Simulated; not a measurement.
# Cr4Si2O8, PBE +U: a self-consistent calculation at fixed positions

Program: an electronic-structure code (development build), plane waves with its own PAW datasets. The cell is strained, with displaced atoms. It was generated, and needn't be a real material.

## Input

Lengths are in Å, energies in eV and positions fractional. Keys for the starting density, mixing and convergence are left out.

```yaml
crystal:
  lattice:
    - [-2.822141, 0.018067, 4.755321]
    - [2.974842, 0.030958, 4.846084]
    - [2.911118, 5.655237, 0.073922]
  atoms:
    - { symbol: Cr, position: [0.456187, 0.508438, 0.242572], spin: 3.0 }
    - { symbol: Cr, position: [0.736893, 0.758243, 0.239906], spin: 3.0 }
    - { symbol: Cr, position: [0.480893, 0.509592, 0.738601], spin: 3.0 }
    - { symbol: Cr, position: [0.258506, 0.21099, 0.741001], spin: 3.0 }
    - { symbol: Si, position: [0.130213, 0.111405, 0.261735] }
    - { symbol: Si, position: [0.852383, 0.89882, 0.713775] }
    - { symbol: O, position: [0.319233, 0.144171, 0.101453] }
    - { symbol: O, position: [0.136031, 0.32436, 0.351564] }
    - { symbol: O, position: [0.214235, 0.78787, 0.424245] }
    - { symbol: O, position: [0.736335, 0.269879, 0.095152] }
    - { symbol: O, position: [0.674122, 0.841909, 0.919472] }
    - { symbol: O, position: [0.855465, 0.680962, 0.591897] }
    - { symbol: O, position: [0.745127, 0.239668, 0.561695] }
    - { symbol: O, position: [0.227077, 0.784934, 0.891974] }
kpoints:
  mp_grid: { grid: [4, 4, 3], shift: [0.0, 0.5, 0.5] }
magnetization:
  spin_polarized: true
scf:
  occupations: { method: fermi_dirac }
hamiltonian:
  pseudopotentials: { kind: paw }
  xc: pbe
  hubbard:
    projectors: all-electron-ortho-atomic
    sites: [{ species: Cr, l: d, u_eff: 6.12 }]
basis:
  ecutwfc: 420
```

## Result

- Free energy: -19317.5285 eV per cell, -1379.8235 eV per atom (its zero depends on the PAW datasets)
- Energy extrapolated to zero smearing: -19317.5285 eV per cell
- Valence electrons: 112
- k-points at the start of the run: 24
- Spin: collinear
- Total spin moment of the cell: about 0.0 μB

Electrons near each atom are the smooth valence density's integral over a sphere (radii in Å: Cr 1.40, Si 1.40, O 0.95). The spheres may overlap, only waves up to 11 Å⁻¹ are summed, and the values aren't ionic charges. The spin moments are the program's own, from other spheres that don't overlap.

| Atom | Electrons | Spin moment, μB |
|---|---|---|
| Cr 1 | 13.36 | -2.97 |
| Cr 2 | 13.47 | 2.90 |
| Cr 3 | 13.37 | -2.92 |
| Cr 4 | 13.07 | 3.09 |
| Si 5 | 7.29 | 0.00 |
| Si 6 | 5.79 | 0.00 |
| O 7 | 5.83 | -0.05 |
| O 8 | 5.96 | -0.04 |
| O 9 | 5.87 | 0.03 |
| O 10 | 5.75 | 0.06 |
| O 11 | 5.79 | -0.04 |
| O 12 | 5.84 | -0.03 |
| O 13 | 5.83 | 0.04 |
| O 14 | 5.74 | 0.06 |

Long-wave Fourier components of the smooth valence density, as its integral over the cell times exp(-iG·r), in electrons:

| h k l | d, Å | Re | Im |
|---|---|---|---|
| 0 0 1 | 5.649 | -0.66 | -2.32 |
| 1 1 0 | 4.799 | 0.52 | -0.32 |
| 0 1 1 | 4.612 | 13.8 | 3.45 |
| 0 1 0 | 4.581 | -12.5 | 1.60 |
| 1 0 0 | 4.492 | -17.6 | -4.03 |
| 1 0 -1 | 4.487 | -18.6 | 1.12 |
| 1 1 1 | 3.675 | -5.01 | 0.38 |
| 1 1 -1 | 3.639 | -0.45 | -3.61 |
| 0 1 2 | 3.028 | 3.60 | 4.30 |
| 0 1 -1 | 3.002 | 0.18 | -2.10 |
| 1 0 1 | 2.986 | 0.35 | -0.45 |
| 1 0 -2 | 2.982 | 2.73 | 3.95 |
| 1 -1 -1 | 2.897 | -4.50 | 1.33 |
| 0 0 2 | 2.824 | -25.1 | -4.04 |

This state isn't known to be the ground state.
